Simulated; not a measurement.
# Tm4H12, PBEsol: a self-consistent calculation at fixed positions

Program: an electronic-structure code (development build), plane waves with its own PAW datasets. The cell is a slab in vacuum. It was generated, and needn't be a real material.

## Input

Lengths are in Å, energies in eV and positions fractional. Keys for the starting density, mixing and convergence are left out.

```yaml
crystal:
  lattice:
    - [4.284535, 0.0, 0.0]
    - [0.039463, -4.26791, 0.0]
    - [0.0, 0.0, 24.52260113]
  atoms:
    - { symbol: Tm, position: [0.993608, 0.967747, 0.47966932] }
    - { symbol: Tm, position: [0.07559, 0.938478, 0.65296528] }
    - { symbol: Tm, position: [0.549376, 0.46842, 0.39413117] }
    - { symbol: Tm, position: [0.54407, 0.456853, 0.56511749] }
    - { symbol: H, position: [0.312899, 0.483847, 0.48588637] }
    - { symbol: H, position: [0.333344, 0.478589, 0.64742989] }
    - { symbol: H, position: [0.531573, 0.96485, 0.43554315] }
    - { symbol: H, position: [0.577968, 0.932848, 0.61041194] }
    - { symbol: H, position: [0.821744, 0.477656, 0.48074763] }
    - { symbol: H, position: [0.823934, 0.445738, 0.65338098] }
    - { symbol: H, position: [0.536562, 0.993638, 0.34661902] }
    - { symbol: H, position: [0.582035, 0.973766, 0.52071552] }
    - { symbol: H, position: [0.024955, 0.743053, 0.38761597] }
    - { symbol: H, position: [0.01987, 0.726586, 0.56432682] }
    - { symbol: H, position: [0.012267, 0.289381, 0.39447331] }
    - { symbol: H, position: [0.082175, 0.238016, 0.56632255] }
kpoints:
  mp_grid: { grid: [4, 4, 1], shift: [0.0, 0.0, 0.0] }
magnetization:
  spin_polarized: false
scf:
  occupations: { method: fermi_dirac, width: 0.0107 }
  lower_state_search: "off"
hamiltonian:
  pseudopotentials: { kind: paw }
  xc: pbesol
efield:
  axis: 3
  dipole_correction: true
basis:
  ecutwfc: 420
```

## Result

- Free energy: -51370.4578 eV per cell, -3210.6536 eV per atom (its zero depends on the PAW datasets)
- Energy extrapolated to zero smearing: -51370.4442 eV per cell
- Valence electrons: 104
- k-points at the start of the run: 10
- Spin: not polarised

Electrons near each atom are the smooth valence density's integral over a sphere (radii in Å: Tm 1.40, H 0.66). The spheres may overlap, only waves up to 11 Å⁻¹ are summed, and the values aren't ionic charges.

| Atom | Electrons |
|---|---|
| Tm 1 | 20.86 |
| Tm 2 | 20.82 |
| Tm 3 | 20.78 |
| Tm 4 | 20.86 |
| H 5 | 0.60 |
| H 6 | 0.61 |
| H 7 | 0.61 |
| H 8 | 0.62 |
| H 9 | 0.63 |
| H 10 | 0.59 |
| H 11 | 0.56 |
| H 12 | 0.63 |
| H 13 | 0.55 |
| H 14 | 0.61 |
| H 15 | 0.59 |
| H 16 | 0.61 |

Long-wave Fourier components of the smooth valence density, as its integral over the cell times exp(-iG·r), in electrons:

| h k l | d, Å | Re | Im |
|---|---|---|---|
| 0 0 1 | 24.523 | -84.4 | 11.3 |
| 0 0 2 | 12.261 | 39.1 | -10.6 |
| 0 0 3 | 8.174 | 2.93 | -1.52 |
| 0 0 4 | 6.131 | -19.9 | 12.6 |
| 0 0 5 | 4.904 | 12.1 | -10.6 |
| 1 0 0 | 4.284 | -0.38 | 3.55 |
| 0 1 0 | 4.268 | -1.07 | 2.17 |
| 1 0 1 | 4.220 | 10.6 | 9.42 |
| 1 0 -1 | 4.220 | -6.23 | -20.1 |
| 0 1 1 | 4.205 | -2.20 | 13.5 |
| 0 1 -1 | 4.205 | 8.21 | -14.3 |
| 0 0 6 | 4.087 | 3.72 | -3.62 |
| 1 0 2 | 4.045 | -13.5 | -6.14 |
| 1 0 -2 | 4.045 | 6.06 | 22.8 |

This state isn't known to be the ground state.
